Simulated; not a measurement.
# Si4Dy2Al4, PBE +U: a self-consistent calculation at fixed positions

Program: an electronic-structure code (development build), plane waves with its own PAW datasets. The cell matches entry 1521450 of the Crystallography Open Database, at 0.977 times its volume per atom.

## Input

Lengths are in Å, energies in eV and positions fractional. Keys for the starting density, mixing and convergence are left out.

```yaml
crystal:
  lattice:
    - [4.15214611, 0.0, 0.0]
    - [-2.07607306, 3.59586767, 0.0]
    - [0.0, 0.0, 13.03486156]
  atoms:
    - { symbol: Si, position: [0.3333, 0.6667, 0.12925], spin: 0.0 }
    - { symbol: Si, position: [0.3333, 0.6667, 0.62925], spin: 0.0 }
    - { symbol: Si, position: [0.6667, 0.3333, 0.37075], spin: 0.0 }
    - { symbol: Si, position: [0.6667, 0.3333, 0.87075], spin: 0.0 }
    - { symbol: Dy, position: [0.0, 0.0, 0.0], spin: 5.0 }
    - { symbol: Dy, position: [0.0, 0.0, 0.5], spin: -5.0 }
    - { symbol: Al, position: [0.3333, 0.6667, 0.32295], spin: 0.0 }
    - { symbol: Al, position: [0.3333, 0.6667, 0.82295], spin: 0.0 }
    - { symbol: Al, position: [0.6667, 0.3333, 0.17705], spin: 0.0 }
    - { symbol: Al, position: [0.6667, 0.3333, 0.67705], spin: 0.0 }
kpoints:
  mp_grid: { grid: [5, 5, 2], shift: [0.0, 0.0, 0.5] }
magnetization:
  spin_polarized: true
scf:
  occupations: { method: gaussian, width: 0.2748 }
hamiltonian:
  pseudopotentials: { kind: paw }
  xc: pbe
  hubbard:
    projectors: all-electron-ortho-atomic
    sites: [{ species: Dy, l: f, u_eff: 3.19 }]
basis:
  ecutwfc: 420
```

## Result

- Free energy: -25906.8416 eV per cell, -2590.6842 eV per atom (its zero depends on the PAW datasets)
- Energy extrapolated to zero smearing: -25906.7444 eV per cell
- Valence electrons: 68
- k-points at the start of the run: 25 (the crystal's symmetry wasn't imposed)
- Spin: collinear
- Total spin moment of the cell: about 0.0 μB

Electrons near each atom are the smooth valence density's integral over a sphere (radii in Å: Si 1.40, Dy 1.40, Al 1.40). The spheres may overlap, only waves up to 11 Å⁻¹ are summed, and the values aren't ionic charges. The spin moments are the program's own, from other spheres that don't overlap.

| Atom | Electrons | Spin moment, μB |
|---|---|---|
| Si 1 | 3.58 | -0.01 |
| Si 2 | 3.58 | 0.01 |
| Si 3 | 3.58 | 0.01 |
| Si 4 | 3.58 | -0.01 |
| Dy 5 | 17.85 | 4.76 |
| Dy 6 | 17.85 | -4.76 |
| Al 7 | 2.24 | 0.01 |
| Al 8 | 2.24 | -0.01 |
| Al 9 | 2.24 | -0.01 |
| Al 10 | 2.24 | 0.01 |

Long-wave Fourier components of the smooth valence density, as its integral over the cell times exp(-iG·r), in electrons:

| h k l | d, Å | Re | Im |
|---|---|---|---|
| 0 0 2 | 6.517 | 29.5 | 0.00 |
| 0 1 0 | 3.596 | 22.9 | 0.00 |
| 1 -1 0 | 3.596 | 22.9 | 0.00 |
| 1 0 0 | 3.596 | 22.9 | 0.00 |
| 0 0 4 | 3.259 | 20.3 | 0.00 |
| 0 1 2 | 3.148 | 29.6 | 0.00 |
| 0 1 -2 | 3.148 | 24.0 | 0.00 |
| 1 -1 2 | 3.148 | 29.6 | 0.00 |
| 1 -1 -2 | 3.148 | 24.0 | 0.00 |
| 1 0 2 | 3.148 | 24.0 | 0.00 |
| 1 0 -2 | 3.148 | 29.6 | 0.00 |
| 0 1 4 | 2.415 | 21.9 | 0.00 |
| 0 1 -4 | 2.415 | 21.9 | 0.00 |
| 1 -1 4 | 2.415 | 21.9 | 0.00 |

This state isn't known to be the ground state. An open f shell has many self-consistent states, and a run often ends in a higher one.
